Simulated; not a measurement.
# P3C, PBEsol: a self-consistent calculation at fixed positions

Program: an electronic-structure code (development build), plane waves with its own PAW datasets. The cell is a crystal's, with a point defect. It was generated, and needn't be a real material.

## Input

Lengths are in Å, energies in eV and positions fractional. Keys for the starting density, mixing and convergence are left out.

```yaml
crystal:
  lattice:
    - [3.078079, -0.046127, -0.06322]
    - [1.612208, -4.802353, -0.07349]
    - [0.083677, -0.034945, -4.047441]
  atoms:
    - { symbol: P, position: [0.079465, 0.801698, 0.887621] }
    - { symbol: P, position: [0.461611, 0.191989, 0.400052] }
    - { symbol: P, position: [0.902386, 0.237357, 0.078021] }
    - { symbol: C, position: [0.503878, 0.809901, 0.586106] }
kpoints:
  mp_grid: { grid: [6, 4, 5], shift: [0.0, 0.0, 0.0] }
magnetization:
  spin_polarized: false
scf:
  occupations: { method: fermi_dirac }
  lower_state_search: "off"
hamiltonian:
  pseudopotentials: { kind: paw }
  xc: pbesol
basis:
  ecutwfc: 420
```

## Result

- Free energy: -2463.0324 eV per cell, -615.7581 eV per atom (its zero depends on the PAW datasets)
- Energy extrapolated to zero smearing: -2463.0053 eV per cell
- Valence electrons: 19
- k-points at the start of the run: 62
- Spin: not polarised

Electrons near each atom are the smooth valence density's integral over a sphere (radii in Å: P 1.39, C 1.06). The spheres may overlap, only waves up to 11 Å⁻¹ are summed, and the values aren't ionic charges.

| Atom | Electrons |
|---|---|
| P 1 | 4.90 |
| P 2 | 5.19 |
| P 3 | 5.21 |
| C 4 | 3.71 |

Long-wave Fourier components of the smooth valence density, as its integral over the cell times exp(-iG·r), in electrons:

| h k l | d, Å | Re | Im |
|---|---|---|---|
| 0 1 0 | 4.777 | 3.57 | -0.23 |
| 0 0 1 | 4.045 | -0.24 | 0.29 |
| 0 1 1 | 3.112 | -4.80 | -0.50 |
| 0 1 -1 | 3.062 | 3.39 | -1.19 |
| 1 1 0 | 2.953 | 0.49 | -0.90 |
| 1 0 0 | 2.902 | -1.05 | -0.14 |
| 1 1 1 | 2.437 | 2.78 | 0.70 |
| 1 0 1 | 2.396 | 3.87 | 0.09 |
| 0 2 0 | 2.389 | -3.50 | 0.86 |
| 1 1 -1 | 2.336 | 1.31 | 0.56 |
| 1 0 -1 | 2.321 | 2.73 | 0.50 |
| 1 2 0 | 2.246 | 0.80 | -0.41 |
| 1 -1 0 | 2.180 | -0.97 | 0.62 |
| 0 2 1 | 2.072 | -0.53 | -0.58 |

This state isn't known to be the ground state.
